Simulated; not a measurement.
# GdRh, HSE06: a self-consistent calculation at fixed positions

Program: an electronic-structure code (development build), plane waves with its own PAW datasets. The cell is strained, with displaced atoms. It was generated, and needn't be a real material.

## Input

Lengths are in Å, energies in eV and positions fractional. Keys for the starting density, mixing and convergence are left out.

```yaml
crystal:
  lattice:
    - [3.456884, 0.001485, -0.002616]
    - [0.001485, 3.418131, 0.01996]
    - [-0.002616, 0.01996, 3.498233]
  atoms:
    - { symbol: Gd, position: [0.889475, 0.955719, 0.94872], spin: 7.0 }
    - { symbol: Rh, position: [0.465847, 0.474984, 0.491787], spin: 1.0 }
kpoints:
  mp_grid: { grid: [3, 3, 3], shift: [0, 0, 0] }
magnetization:
  spin_polarized: true
scf:
  occupations: { method: fermi_dirac }
hamiltonian:
  pseudopotentials: { kind: paw }
  xc: hse06
basis:
  ecutwfc: 420
```

## Result

The hybrid ran on the mesh above. Its free energy and density were then corrected to a 5×5×5 mesh, by adding the change that a PBE run showed between the two meshes.

- Free energy: -15741.3577 eV per cell, -7870.6789 eV per atom (its zero depends on the PAW datasets)
- Valence electrons: 35
- k-points at the start of the run: 14
- Spin: collinear
- Total spin moment of the cell: about 7.0 μB

Electrons near each atom are the smooth valence density's integral over a sphere (radii in Å: Gd 1.40, Rh 1.40). The spheres may overlap, only waves up to 11 Å⁻¹ are summed, and the values aren't ionic charges. The spin moments are the program's own, from other spheres that don't overlap.

| Atom | Electrons | Spin moment, μB |
|---|---|---|
| Gd 1 | 15.80 | 7.03 |
| Rh 2 | 16.32 | -0.21 |

Long-wave Fourier components of the smooth valence density, as its integral over the cell times exp(-iG·r), in electrons:

| h k l | d, Å | Re | Im |
|---|---|---|---|
| 0 0 1 | 3.498 | -1.00 | 3.11 |
| 1 0 0 | 3.457 | -2.82 | 4.91 |
| 0 1 0 | 3.418 | -0.71 | 1.31 |
| 1 0 -1 | 2.461 | 16.6 | 4.53 |
| 0 1 1 | 2.459 | 15.6 | 6.62 |
| 1 0 1 | 2.457 | 13.0 | 9.52 |
| 1 1 0 | 2.432 | 12.8 | 10.1 |
| 0 1 -1 | 2.431 | 17.0 | 0.56 |
| 1 -1 0 | 2.429 | 16.4 | 3.88 |
| 1 -1 -1 | 2.004 | -0.10 | 0.58 |
| 1 1 1 | 2.003 | -4.23 | 3.59 |
| 1 1 -1 | 1.990 | -1.05 | 1.86 |
| 1 -1 1 | 1.987 | -1.70 | 3.64 |
| 0 0 2 | 1.749 | 9.33 | 3.60 |

This state isn't known to be the ground state.
